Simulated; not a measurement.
# LaOs2Ga2, LDA with spin-orbit coupling: a self-consistent calculation at fixed positions

Program: an electronic-structure code (development build), plane waves with its own PAW datasets. The cell is a known structure type with other elements put in, then strained and with its atoms displaced. It was generated, and needn't be a real material.

## Input

Lengths are in Å, energies in eV and positions fractional. Keys for the starting density, mixing and convergence are left out.

```yaml
crystal:
  lattice:
    - [0.128599, 4.267634, -0.022635]
    - [4.299454, 0.128599, 0.059652]
    - [2.144333, 2.224562, -5.01538]
  atoms:
    - { symbol: La, position: [0.026478, 0.023132, 0.955707] }
    - { symbol: Os, position: [0.749153, 0.244731, 0.489082] }
    - { symbol: Os, position: [0.235248, 0.722497, 0.494788] }
    - { symbol: Ga, position: [0.397093, 0.389618, 0.229424] }
    - { symbol: Ga, position: [0.656286, 0.58564, 0.758861] }
kpoints:
  mp_grid: { grid: [5, 5, 4], shift: [0.5, 0.0, 0.0] }
magnetization:
  noncollinear: true
  spin_orbit: true
scf:
  occupations: { method: gaussian, width: 0.2508 }
hamiltonian:
  pseudopotentials: { kind: paw_fr }
  xc: lda
basis:
  ecutwfc: 420
```

## Result

- Free energy: -35788.8541 eV per cell, -7157.7708 eV per atom (its zero depends on the PAW datasets)
- Energy extrapolated to zero smearing: -35788.7951 eV per cell
- Valence electrons: 69
- k-points at the start of the run: 51
- Spin: spinor wavefunctions, with every site's spin moment under 0.01 μB

Electrons near each atom are the smooth valence density's integral over a sphere (radii in Å: La 1.40, Os 1.40, Ga 1.40). The spheres may overlap, only waves up to 11 Å⁻¹ are summed, and the values aren't ionic charges.

| Atom | Electrons |
|---|---|
| La 1 | 8.26 |
| Os 2 | 14.88 |
| Os 3 | 14.91 |
| Ga 4 | 12.71 |
| Ga 5 | 12.78 |

Long-wave Fourier components of the smooth valence density, as its integral over the cell times exp(-iG·r), in electrons:

| h k l | d, Å | Re | Im |
|---|---|---|---|
| 0 0 1 | 5.032 | -16.8 | 0.83 |
| 0 1 0 | 3.989 | -12.7 | -2.37 |
| 1 0 1 | 3.941 | -10.9 | 2.74 |
| 0 1 1 | 3.909 | -6.38 | -0.59 |
| 1 0 0 | 3.908 | -7.21 | 1.44 |
| 1 1 1 | 3.120 | 4.44 | -4.98 |
| 1 -1 0 | 2.937 | 3.26 | -3.45 |
| 0 1 -1 | 2.680 | 12.8 | -0.91 |
| 1 1 0 | 2.666 | 21.0 | 1.25 |
| 1 0 2 | 2.651 | 12.1 | 0.34 |
| 1 1 2 | 2.638 | 18.9 | 4.65 |
| 1 0 -1 | 2.621 | 12.6 | -3.59 |
| 0 1 2 | 2.608 | 13.8 | 2.86 |
| 1 -1 1 | 2.567 | 22.6 | -0.32 |

This state isn't known to be the ground state.
